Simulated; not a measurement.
# RhLiO2, a composed functional: a self-consistent calculation at fixed positions

Program: an electronic-structure code (development build), plane waves with its own PAW datasets. The cell is strained, with displaced atoms. It was generated, and needn't be a real material.

## Input

Lengths are in Å, energies in eV and positions fractional. Keys for the starting density, mixing and convergence are left out.

```yaml
crystal:
  lattice:
    - [3.075249, -0.01511, -0.081367]
    - [-1.55071, 2.772807, -0.013112]
    - [-1.670413, 0.831262, 4.761172]
  atoms:
    - { symbol: Rh, position: [0.024479, 0.038576, 0.990061], spin: 1.0 }
    - { symbol: Li, position: [0.498879, 0.452689, 0.51261] }
    - { symbol: O, position: [0.279989, 0.780242, 0.746907] }
    - { symbol: O, position: [0.744344, 0.242557, 0.240519] }
kpoints:
  mp_grid: { grid: [4, 4, 2], shift: [0, 0, 0] }
magnetization:
  spin_polarized: true
scf:
  occupations: { method: fermi_dirac }
hamiltonian:
  pseudopotentials: { kind: paw }
  xc: { preset: r2scan0, exx: 0.247 }
basis:
  ecutwfc: 500
```

## Result

The hybrid ran on the mesh above. Its free energy and density were then corrected to a 7×7×4 mesh, by adding the change that an r2SCAN run showed between the two meshes.

- Free energy: -7755.2864 eV per cell, -1938.8216 eV per atom (its zero depends on the PAW datasets)
- Valence electrons: 32
- k-points at the start of the run: 20
- Spin: collinear, with every site's spin moment under 0.01 μB

Electrons near each atom are the smooth valence density's integral over a sphere (radii in Å: Rh 1.40, Li 1.40, O 0.95). The spheres may overlap, only waves up to 11 Å⁻¹ are summed, and the values aren't ionic charges.

| Atom | Electrons |
|---|---|
| Rh 1 | 16.24 |
| Li 2 | 3.15 |
| O 3 | 5.68 |
| O 4 | 5.66 |

Long-wave Fourier components of the smooth valence density, as the integral over the cell of the density times exp(-iG·r), in electrons:

| h k l | d, Å | Re | Im |
|---|---|---|---|
| 0 0 1 | 4.731 | 11.6 | 1.04 |
| 0 1 0 | 2.733 | 8.79 | -2.94 |
| 1 -1 -1 | 2.664 | 7.61 | 0.63 |
| 1 0 0 | 2.595 | 6.58 | -1.36 |
| 1 0 -1 | 2.557 | 2.76 | -0.90 |
| 0 1 1 | 2.540 | 2.75 | -1.00 |
| 1 -1 0 | 2.499 | 2.71 | 0.34 |
| 0 0 2 | 2.365 | 2.64 | 0.21 |
| 0 1 -1 | 2.224 | 15.6 | -2.52 |
| 1 -1 -2 | 2.176 | 15.7 | -1.04 |
| 1 0 1 | 2.070 | 14.7 | -0.97 |
| 1 0 -2 | 2.014 | 5.53 | -2.21 |
| 0 1 2 | 1.941 | 4.03 | -0.97 |
| 1 -1 1 | 1.929 | 4.87 | 1.49 |

This state isn't known to be the ground state.
